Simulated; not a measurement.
# Cs3Ho, a composed functional: a self-consistent calculation at fixed positions

Program: an electronic-structure code (development build), plane waves with its own PAW datasets. The cell is a known structure type with other elements put in, at an estimated volume. It was generated, and needn't be a real material.

## Input

Lengths are in Å, energies in eV and positions fractional. Keys for the starting density, mixing and convergence are left out.

```yaml
crystal:
  lattice:
    - [5.253747, 0.0, 0.0]
    - [0.0, 5.253747, 0.0]
    - [0.0, 0.0, 5.253747]
  atoms:
    - { symbol: Cs, position: [0.0, 0.5, 0.5] }
    - { symbol: Cs, position: [0.5, 0.0, 0.5] }
    - { symbol: Cs, position: [0.5, 0.5, 0.0] }
    - { symbol: Ho, position: [0.0, 0.0, 0.0] }
kpoints:
  mp_grid: { grid: [4, 4, 4], shift: [0.5, 0.5, 0.5] }
magnetization:
  spin_polarized: false
scf:
  occupations: { method: fermi_dirac }
  lower_state_search: "off"
hamiltonian:
  pseudopotentials: { kind: paw }
  xc:
    exchange: { pbe: { weight: 1.0, kappa: 0.675, mu: 0.215 } }
    correlation: pbe
basis:
  ecutwfc: 420
```

## Result

- Free energy: -28292.5423 eV per cell, -7073.1356 eV per atom (its zero depends on the PAW datasets)
- Energy extrapolated to zero smearing: -28292.1215 eV per cell
- Valence electrons: 48
- k-points at the start of the run: 4
- Spin: not polarised

Electrons near each atom are the smooth valence density's integral over a sphere (radii in Å: Cs 1.40, Ho 1.40). The spheres may overlap, only waves up to 11 Å⁻¹ are summed, and the values aren't ionic charges.

| Atom | Electrons |
|---|---|
| Cs 1 | 6.77 |
| Cs 2 | 6.77 |
| Cs 3 | 6.77 |
| Ho 4 | 19.02 |

Long-wave Fourier components of the smooth valence density, as its integral over the cell times exp(-iG·r), in electrons:

| h k l | d, Å | Re | Im |
|---|---|---|---|
| 0 0 1 | 5.254 | 11.8 | 0.00 |
| 0 1 0 | 5.254 | 11.8 | 0.00 |
| 1 0 0 | 5.254 | 11.8 | 0.00 |
| 0 1 1 | 3.715 | 11.2 | 0.00 |
| 0 1 -1 | 3.715 | 11.2 | 0.00 |
| 1 0 1 | 3.715 | 11.2 | 0.00 |
| 1 0 -1 | 3.715 | 11.2 | 0.00 |
| 1 1 0 | 3.715 | 11.2 | 0.00 |
| 1 -1 0 | 3.715 | 11.2 | 0.00 |
| 1 1 1 | 3.033 | 22.6 | 0.00 |
| 1 1 -1 | 3.033 | 22.6 | 0.00 |
| 1 -1 1 | 3.033 | 22.6 | 0.00 |
| 1 -1 -1 | 3.033 | 22.6 | 0.00 |
| 0 0 2 | 2.627 | 18.8 | 0.00 |

This state isn't known to be the ground state.
